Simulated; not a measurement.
# Co2Sn2La2, HSE06: a self-consistent calculation at fixed positions

Program: an electronic-structure code (development build), plane waves with its own PAW datasets. The cell is a known structure type with other elements put in, at an estimated volume. It was generated, and needn't be a real material.

## Input

Lengths are in Å, energies in eV and positions fractional. Keys for the starting density, mixing and convergence are left out.

```yaml
crystal:
  lattice:
    - [4.312789, 0.0, 0.0]
    - [0.0, 4.312789, 0.0]
    - [0.0, 0.0, 7.126652]
  atoms:
    - { symbol: Co, position: [0.0, 0.0, 0.0] }
    - { symbol: Co, position: [0.5, 0.5, 0.0] }
    - { symbol: Sn, position: [0.0, 0.5, 0.83] }
    - { symbol: Sn, position: [0.5, 0.0, 0.17] }
    - { symbol: La, position: [0.0, 0.5, 0.33] }
    - { symbol: La, position: [0.5, 0.0, 0.67] }
kpoints:
  mp_grid: { grid: [3, 3, 2], shift: [0, 0, 0] }
magnetization:
  spin_polarized: false
scf:
  occupations: { method: gaussian, width: 0.0204 }
hamiltonian:
  pseudopotentials: { kind: paw }
  xc: hse06
basis:
  ecutwfc: 420
```

## Result

The hybrid ran on the mesh above. Its free energy and density were then corrected to a 4×4×3 mesh, by adding the change that a PBE run showed between the two meshes.

- Free energy: -34815.3153 eV per cell, -5802.5526 eV per atom (its zero depends on the PAW datasets)
- Valence electrons: 84
- k-points at the start of the run: 6
- Spin: not polarised

Electrons near each atom are the smooth valence density's integral over a sphere (radii in Å: Co 1.39, Sn 1.40, La 1.40). The spheres may overlap, only waves up to 11 Å⁻¹ are summed, and the values aren't ionic charges.

| Atom | Electrons |
|---|---|
| Co 1 | 16.95 |
| Co 2 | 16.95 |
| Sn 3 | 12.64 |
| Sn 4 | 12.64 |
| La 5 | 8.21 |
| La 6 | 8.21 |

Long-wave Fourier components of the smooth valence density, as its integral over the cell times exp(-iG·r), in electrons:

| h k l | d, Å | Re | Im |
|---|---|---|---|
| 0 0 1 | 7.127 | 35.6 | 0.00 |
| 0 1 1 | 3.690 | 0.00 | -7.38 |
| 0 1 -1 | 3.690 | 0.00 | 7.38 |
| 1 0 1 | 3.690 | 0.00 | 7.38 |
| 1 0 -1 | 3.690 | 0.00 | -7.38 |
| 0 0 2 | 3.563 | 11.5 | 0.00 |
| 1 1 0 | 3.050 | 1.01 | 0.00 |
| 1 -1 0 | 3.050 | 1.01 | 0.00 |
| 1 1 1 | 2.804 | 20.4 | 0.00 |
| 1 1 -1 | 2.804 | 20.4 | 0.00 |
| 1 -1 1 | 2.804 | 20.4 | 0.00 |
| 1 -1 -1 | 2.804 | 20.4 | 0.00 |
| 0 1 2 | 2.747 | 0.00 | -18.3 |
| 0 1 -2 | 2.747 | 0.00 | 18.3 |

This state isn't known to be the ground state.
